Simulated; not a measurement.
# Ru2Pb6, r2SCAN: a self-consistent calculation at fixed positions

Program: an electronic-structure code (development build), plane waves with its own PAW datasets. The cell is a known structure type with other elements put in, at an estimated volume. It was generated, and needn't be a real material.

## Input

Lengths are in Å, energies in eV and positions fractional. Keys for the starting density, mixing and convergence are left out.

```yaml
crystal:
  lattice:
    - [6.47551512, 0.0, 0.0]
    - [-3.23775806, 5.60796139, 0.0]
    - [0.0, 0.0, 5.84817604]
  atoms:
    - { symbol: Ru, position: [0.0, 0.0, 0.0] }
    - { symbol: Ru, position: [0.0, 0.0, 0.5] }
    - { symbol: Pb, position: [0.3107, 0.3107, 0.25] }
    - { symbol: Pb, position: [0.0, 0.3107, 0.75] }
    - { symbol: Pb, position: [0.6893, 0.0, 0.25] }
    - { symbol: Pb, position: [0.6893, 0.6893, 0.75] }
    - { symbol: Pb, position: [0.0, 0.6893, 0.25] }
    - { symbol: Pb, position: [0.3107, 0.0, 0.75] }
kpoints:
  mp_grid: { grid: [3, 3, 3], shift: [0.0, 0.0, 0.5] }
magnetization:
  spin_polarized: false
scf:
  occupations: { method: fermi_dirac }
  lower_state_search: "off"
hamiltonian:
  pseudopotentials: { kind: paw }
  xc: r2scan
basis:
  ecutwfc: 500
```

## Result

- Free energy: -83300.8441 eV per cell, -10412.6055 eV per atom (its zero depends on the PAW datasets)
- Energy extrapolated to zero smearing: -83300.7368 eV per cell
- Valence electrons: 116
- k-points at the start of the run: 6
- Spin: not polarised

Electrons near each atom are the smooth valence density's integral over a sphere (radii in Å: Ru 1.40, Pb 1.40). The spheres may overlap, only waves up to 11 Å⁻¹ are summed, and the values aren't ionic charges.

| Atom | Electrons |
|---|---|
| Ru 1 | 15.98 |
| Ru 2 | 15.98 |
| Pb 3 | 12.23 |
| Pb 4 | 12.23 |
| Pb 5 | 12.23 |
| Pb 6 | 12.23 |
| Pb 7 | 12.23 |
| Pb 8 | 12.23 |

Long-wave Fourier components of the smooth valence density, as its integral over the cell times exp(-iG·r), in electrons:

| h k l | d, Å | Re | Im |
|---|---|---|---|
| 0 1 0 | 5.608 | 33.4 | 0.00 |
| 1 0 0 | 5.608 | 33.4 | 0.00 |
| 1 -1 0 | 5.608 | 33.4 | 0.00 |
| 1 1 0 | 3.238 | -2.84 | 0.00 |
| 1 -2 0 | 3.238 | -2.84 | 0.00 |
| 2 -1 0 | 3.238 | -2.84 | 0.00 |
| 0 0 2 | 2.924 | -24.4 | 0.00 |
| 1 1 1 | 2.833 | 35.8 | 0.00 |
| 1 1 -1 | 2.833 | -35.8 | 0.00 |
| 1 -2 1 | 2.833 | 35.8 | 0.00 |
| 1 -2 -1 | 2.833 | -35.8 | 0.00 |
| 2 -1 1 | 2.833 | -35.8 | 0.00 |
| 2 -1 -1 | 2.833 | 35.8 | 0.00 |
| 0 2 0 | 2.804 | 12.5 | 0.00 |

This state isn't known to be the ground state.
